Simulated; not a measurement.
# P2Y2, PBE0: a self-consistent calculation at fixed positions

Program: an electronic-structure code (development build), plane waves with its own PAW datasets. The cell is strained, with displaced atoms. It was generated, and needn't be a real material.

## Input

Lengths are in Å, energies in eV and positions fractional. Keys for the starting density, mixing and convergence are left out.

```yaml
crystal:
  lattice:
    - [-2.916378, -0.024554, 2.851949]
    - [2.75797, 0.067034, 2.69354]
    - [0.091587, 5.35551, 0.04248]
  atoms:
    - { symbol: P, position: [0.95309, 0.004014, 0.992308] }
    - { symbol: P, position: [0.495014, 0.549855, 0.51136] }
    - { symbol: "Y", position: [0.958969, 0.027843, 0.469031] }
    - { symbol: "Y", position: [0.511586, 0.509021, 0.01506] }
kpoints:
  mp_grid: { grid: [3, 3, 2], shift: [0, 0, 0] }
magnetization:
  spin_polarized: false
scf:
  occupations: { method: cold, width: 0.1558 }
hamiltonian:
  pseudopotentials: { kind: paw }
  xc: pbe0
basis:
  ecutwfc: 420
```

## Result

The hybrid ran on the mesh above. Its free energy and density were then corrected to a 5×5×4 mesh, by adding the change that a PBE run showed between the two meshes.

- Free energy: -9220.7903 eV per cell, -2305.1976 eV per atom (its zero depends on the PAW datasets)
- Valence electrons: 32
- k-points at the start of the run: 10
- Spin: not polarised

Electrons near each atom are the smooth valence density's integral over a sphere (radii in Å: P 1.39, Y 1.40). The spheres may overlap, only waves up to 11 Å⁻¹ are summed, and the values aren't ionic charges.

| Atom | Electrons |
|---|---|
| P 1 | 4.80 |
| P 2 | 4.77 |
| Y 3 | 8.98 |
| Y 4 | 8.99 |

Long-wave Fourier components of the smooth valence density, as its integral over the cell times exp(-iG·r), in electrons:

| h k l | d, Å | Re | Im |
|---|---|---|---|
| 0 0 1 | 5.353 | 0.12 | -1.97 |
| 1 0 0 | 4.078 | -0.35 | 3.15 |
| 0 1 0 | 3.852 | 0.05 | 0.03 |
| 1 0 -1 | 3.263 | -7.09 | 0.30 |
| 1 0 1 | 3.225 | -6.46 | -0.88 |
| 0 1 1 | 3.180 | -7.02 | -0.03 |
| 0 1 -1 | 3.076 | -6.56 | 1.13 |
| 1 -1 0 | 2.833 | 12.5 | 3.08 |
| 1 1 0 | 2.769 | 12.3 | -0.23 |
| 0 0 2 | 2.676 | 11.3 | 0.78 |
| 1 -1 -1 | 2.539 | 0.14 | -0.75 |
| 1 1 1 | 2.477 | 0.08 | -1.31 |
| 1 -1 1 | 2.469 | 0.72 | -2.75 |
| 1 1 -1 | 2.443 | 0.03 | 0.82 |

This state isn't known to be the ground state.
